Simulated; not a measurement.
# Cl6Ti2Cs2, a composed functional: a self-consistent calculation at fixed positions

Program: an electronic-structure code (development build), plane waves with its own PAW datasets. The cell is a known structure type with other elements put in, at an estimated volume. It was generated, and needn't be a real material.

## Input

Lengths are in Å, energies in eV and positions fractional. Keys for the starting density, mixing and convergence are left out.

```yaml
crystal:
  lattice:
    - [3.654823, 6.330339, 0.0]
    - [-3.654823, 6.330339, 0.0]
    - [0.0, 0.0, 6.069413]
  atoms:
    - { symbol: Cl, position: [0.163, 0.163, 0.25] }
    - { symbol: Cl, position: [0.837, 0.326, 0.75] }
    - { symbol: Cl, position: [0.674, 0.163, 0.25] }
    - { symbol: Cl, position: [0.837, 0.837, 0.75] }
    - { symbol: Cl, position: [0.163, 0.674, 0.25] }
    - { symbol: Cl, position: [0.326, 0.837, 0.75] }
    - { symbol: Ti, position: [0.0, 0.0, 0.0] }
    - { symbol: Ti, position: [0.0, 0.0, 0.5] }
    - { symbol: Cs, position: [0.3333, 0.3334, 0.75] }
    - { symbol: Cs, position: [0.6666, 0.6667, 0.25] }
kpoints:
  mp_grid: { grid: [3, 3, 3], shift: [0.0, 0.0, 0.5] }
magnetization:
  spin_polarized: false
scf:
  occupations: { method: fermi_dirac }
  lower_state_search: "off"
hamiltonian:
  pseudopotentials: { kind: paw }
  xc: { exchange: slater, correlation: lda }
basis:
  ecutwfc: 420
```

## Result

- Free energy: -22191.3933 eV per cell, -2219.1393 eV per atom (its zero depends on the PAW datasets)
- Energy extrapolated to zero smearing: -22191.1625 eV per cell
- Valence electrons: 84
- k-points at the start of the run: 8
- Spin: not polarised

Electrons near each atom are the smooth valence density's integral over a sphere (radii in Å: Cl 1.28, Ti 1.40, Cs 1.40). The spheres may overlap, only waves up to 11 Å⁻¹ are summed, and the values aren't ionic charges.

| Atom | Electrons |
|---|---|
| Cl 1 | 6.20 |
| Cl 2 | 6.20 |
| Cl 3 | 6.20 |
| Cl 4 | 6.20 |
| Cl 5 | 6.20 |
| Cl 6 | 6.20 |
| Ti 7 | 10.81 |
| Ti 8 | 10.81 |
| Cs 9 | 6.66 |
| Cs 10 | 6.66 |

Long-wave Fourier components of the smooth valence density, as its integral over the cell times exp(-iG·r), in electrons:

| h k l | d, Å | Re | Im |
|---|---|---|---|
| 0 1 0 | 6.330 | 21.1 | 0.00 |
| 1 0 0 | 6.330 | 21.1 | 0.00 |
| 1 1 0 | 6.330 | 21.1 | 0.00 |
| 0 1 1 | 4.381 | 0.54 | 0.00 |
| 0 1 -1 | 4.381 | -0.54 | 0.00 |
| 1 0 1 | 4.381 | 0.54 | 0.00 |
| 1 0 -1 | 4.381 | -0.54 | 0.00 |
| 1 1 1 | 4.381 | -0.54 | 0.00 |
| 1 1 -1 | 4.381 | 0.54 | 0.00 |
| 1 -1 0 | 3.655 | 16.2 | 0.01 |
| 1 2 0 | 3.655 | 16.2 | 0.00 |
| 2 1 0 | 3.655 | 16.2 | 0.00 |
| 0 2 0 | 3.165 | 0.70 | 0.00 |
| 2 0 0 | 3.165 | 0.70 | 0.00 |

This state isn't known to be the ground state.
